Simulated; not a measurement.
# Pt4Zn2, PBE: a self-consistent calculation at fixed positions

Program: an electronic-structure code (development build), plane waves with its own PAW datasets. The cell is a known structure type with other elements put in, at an estimated volume. It was generated, and needn't be a real material.

## Input

Lengths are in Å, energies in eV and positions fractional. Keys for the starting density, mixing and convergence are left out.

```yaml
crystal:
  lattice:
    - [0.0, 3.561361, 3.561361]
    - [3.561361, 0.0, 3.561361]
    - [3.561361, 3.561361, 0.0]
  atoms:
    - { symbol: Pt, position: [0.625, 0.625, 0.625] }
    - { symbol: Pt, position: [0.125, 0.625, 0.625] }
    - { symbol: Pt, position: [0.625, 0.625, 0.125] }
    - { symbol: Pt, position: [0.625, 0.125, 0.625] }
    - { symbol: Zn, position: [0.0, 0.0, 0.0] }
    - { symbol: Zn, position: [0.25, 0.25, 0.25] }
kpoints:
  mp_grid: { grid: [5, 5, 5], shift: [0.0, 0.0, 0.0] }
magnetization:
  spin_polarized: false
scf:
  occupations: { method: methfessel_paxton, width: 0.0953 }
  lower_state_search: "off"
hamiltonian:
  pseudopotentials: { kind: paw }
  xc: pbe
basis:
  ecutwfc: 420
```

## Result

- Free energy: -56728.8938 eV per cell, -9454.8156 eV per atom (its zero depends on the PAW datasets)
- Energy extrapolated to zero smearing: -56728.8918 eV per cell
- Valence electrons: 96
- k-points at the start of the run: 10
- Spin: not polarised

Electrons near each atom are the smooth valence density's integral over a sphere (radii in Å: Pt 1.40, Zn 1.40). The spheres may overlap, only waves up to 11 Å⁻¹ are summed, and the values aren't ionic charges.

| Atom | Electrons |
|---|---|
| Pt 1 | 17.48 |
| Pt 2 | 17.48 |
| Pt 3 | 17.48 |
| Pt 4 | 17.48 |
| Zn 5 | 11.13 |
| Zn 6 | 11.13 |

Long-wave Fourier components of the smooth valence density, as its integral over the cell times exp(-iG·r), in electrons:

| h k l | d, Å | Re | Im |
|---|---|---|---|
| 0 1 0 | 4.112 | -9.53 | 9.53 |
| 1 0 0 | 4.112 | -9.53 | 9.53 |
| 1 1 1 | 4.112 | -9.53 | -9.53 |
| 0 0 1 | 4.112 | -9.53 | 9.53 |
| 1 -1 0 | 2.518 | 15.0 | 0.00 |
| 0 1 -1 | 2.518 | 15.0 | 0.00 |
| 1 0 -1 | 2.518 | 15.0 | 0.00 |
| 1 2 1 | 2.518 | 15.0 | 0.00 |
| 2 1 1 | 2.518 | 15.0 | 0.00 |
| 1 1 2 | 2.518 | 15.0 | 0.00 |
| 0 2 1 | 2.148 | 16.9 | 16.9 |
| 2 0 1 | 2.148 | 16.9 | 16.9 |
| 2 2 1 | 2.148 | 16.9 | -16.9 |
| 1 1 -1 | 2.148 | 16.9 | -16.9 |

This state isn't known to be the ground state.
